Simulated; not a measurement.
# VNCe3, a composed functional: a self-consistent calculation at fixed positions

Program: an electronic-structure code (development build), plane waves with its own PAW datasets. The cell is a known structure type with other elements put in, at an estimated volume. It was generated, and needn't be a real material.

## Input

Lengths are in Å, energies in eV and positions fractional. Keys for the starting density, mixing and convergence are left out.

```yaml
crystal:
  lattice:
    - [4.732443, 0.0, 0.0]
    - [0.0, 4.732443, 0.0]
    - [0.0, 0.0, 4.732443]
  atoms:
    - { symbol: V, position: [0.0, 0.0, 0.0], spin: 2.0 }
    - { symbol: "N", position: [0.5, 0.5, 0.5], spin: 0.0 }
    - { symbol: Ce, position: [0.5, 0.5, 0.0], spin: 1.0 }
    - { symbol: Ce, position: [0.0, 0.5, 0.5], spin: 1.0 }
    - { symbol: Ce, position: [0.5, 0.0, 0.5], spin: 1.0 }
kpoints:
  mp_grid: { grid: [4, 4, 4], shift: [0, 0, 0] }
magnetization:
  spin_polarized: true
scf:
  occupations: { method: gaussian, width: 0.0848 }
hamiltonian:
  pseudopotentials: { kind: paw }
  xc:
    exchange: pbe
    correlation: pbe
    exx: { coeff: 0.446, omega: 0.322 }
basis:
  ecutwfc: 420
```

## Result

- Free energy: -23042.3232 eV per cell, -4608.4646 eV per atom (its zero depends on the PAW datasets)
- Energy extrapolated to zero smearing: -23042.3214 eV per cell
- Valence electrons: 54
- k-points at the start of the run: 10
- Spin: collinear
- Total spin moment of the cell: about -0.7 μB

Electrons near each atom are the smooth valence density's integral over a sphere (radii in Å: V 1.40, N 1.02, Ce 1.40). The spheres may overlap, only waves up to 11 Å⁻¹ are summed, and the values aren't ionic charges. The spin moments are the program's own, from other spheres that don't overlap.

| Atom | Electrons | Spin moment, μB |
|---|---|---|
| V 1 | 11.82 | 2.88 |
| N 2 | 5.13 | 0.07 |
| Ce 3 | 9.56 | -0.96 |
| Ce 4 | 9.56 | -0.96 |
| Ce 5 | 9.56 | -0.96 |

Long-wave Fourier components of the smooth valence density, as its integral over the cell times exp(-iG·r), in electrons:

| h k l | d, Å | Re | Im |
|---|---|---|---|
| 0 0 1 | 4.732 | -1.66 | 0.00 |
| 0 1 0 | 4.732 | -1.66 | 0.00 |
| 1 0 0 | 4.732 | -1.66 | 0.00 |
| 0 1 1 | 3.346 | 7.32 | 0.00 |
| 0 1 -1 | 3.346 | 7.32 | 0.00 |
| 1 0 1 | 3.346 | 7.32 | 0.00 |
| 1 0 -1 | 3.346 | 7.32 | 0.00 |
| 1 1 0 | 3.346 | 7.32 | 0.00 |
| 1 -1 0 | 3.346 | 7.32 | 0.00 |
| 1 1 1 | 2.732 | 15.9 | 0.00 |
| 1 1 -1 | 2.732 | 15.9 | 0.00 |
| 1 -1 1 | 2.732 | 15.9 | 0.00 |
| 1 -1 -1 | 2.732 | 15.9 | 0.00 |
| 0 0 2 | 2.366 | 17.9 | 0.00 |

This state isn't known to be the ground state. An open f shell has many self-consistent states, and a run often ends in a higher one.
